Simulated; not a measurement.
# Gd3NV, PBEsol +U: a self-consistent calculation at fixed positions

Program: an electronic-structure code (development build), plane waves with its own PAW datasets. The cell is a known structure type with other elements put in, at an estimated volume. It was generated, and needn't be a real material.

## Input

Lengths are in Å, energies in eV and positions fractional. Keys for the starting density, mixing and convergence are left out.

```yaml
crystal:
  lattice:
    - [4.681752, 0.0, 0.0]
    - [0.0, 4.681752, 0.0]
    - [0.0, 0.0, 4.681752]
  atoms:
    - { symbol: Gd, position: [0.5, 0.5, 0.0] }
    - { symbol: Gd, position: [0.0, 0.5, 0.5] }
    - { symbol: Gd, position: [0.5, 0.0, 0.5] }
    - { symbol: "N", position: [0.5, 0.5, 0.5] }
    - { symbol: V, position: [0.0, 0.0, 0.0] }
kpoints:
  mp_grid: { grid: [4, 4, 4], shift: [0.0, 0.0, 0.0] }
magnetization:
  spin_polarized: false
scf:
  occupations: { method: fermi_dirac }
hamiltonian:
  pseudopotentials: { kind: paw }
  xc: pbesol
  hubbard:
    projectors: all-electron-ortho-atomic
    sites:
      - { species: Gd, l: f, u_eff: 4.79 }
      - { species: V, l: d, u_eff: 6.68 }
basis:
  ecutwfc: 420
```

## Result

- Free energy: -30916.7790 eV per cell, -6183.3558 eV per atom (its zero depends on the PAW datasets)
- Energy extrapolated to zero smearing: -30916.6820 eV per cell
- Valence electrons: 72
- k-points at the start of the run: 36 (the crystal's symmetry wasn't imposed)
- Spin: not polarised

Electrons near each atom are the smooth valence density's integral over a sphere (radii in Å: Gd 1.40, N 1.02, V 1.40). The spheres may overlap, only waves up to 11 Å⁻¹ are summed, and the values aren't ionic charges.

| Atom | Electrons |
|---|---|
| Gd 1 | 16.14 |
| Gd 2 | 16.14 |
| Gd 3 | 16.14 |
| N 4 | 4.94 |
| V 5 | 11.88 |

Eigenvalues of the Hubbard occupation matrices (for one spin):

- Gd 1 4f: 0.00 0.00 0.01 0.92 0.96 0.96 0.99
- Gd 2 4f: 0.00 0.00 0.01 0.92 0.96 0.96 0.99
- Gd 3 4f: 0.00 0.00 0.01 0.92 0.96 0.96 0.99
- V 5 3d: 0.02 0.03 0.03 0.88 0.88

Long-wave Fourier components of the smooth valence density, as its integral over the cell times exp(-iG·r), in electrons:

| h k l | d, Å | Re | Im |
|---|---|---|---|
| 0 0 1 | 4.682 | -7.86 | 0.00 |
| 0 1 0 | 4.682 | -7.86 | 0.00 |
| 1 0 0 | 4.682 | -7.86 | 0.00 |
| 0 1 1 | 3.311 | 1.26 | 0.00 |
| 0 1 -1 | 3.311 | 1.23 | 0.00 |
| 1 0 1 | 3.311 | 1.26 | 0.00 |
| 1 0 -1 | 3.311 | 1.23 | 0.00 |
| 1 1 0 | 3.311 | 1.26 | 0.00 |
| 1 -1 0 | 3.311 | 1.23 | 0.00 |
| 1 1 1 | 2.703 | 33.4 | 0.00 |
| 1 1 -1 | 2.703 | 33.5 | 0.00 |
| 1 -1 1 | 2.703 | 33.5 | 0.00 |
| 1 -1 -1 | 2.703 | 33.5 | 0.00 |
| 0 0 2 | 2.341 | 34.3 | 0.00 |

This state isn't known to be the ground state.
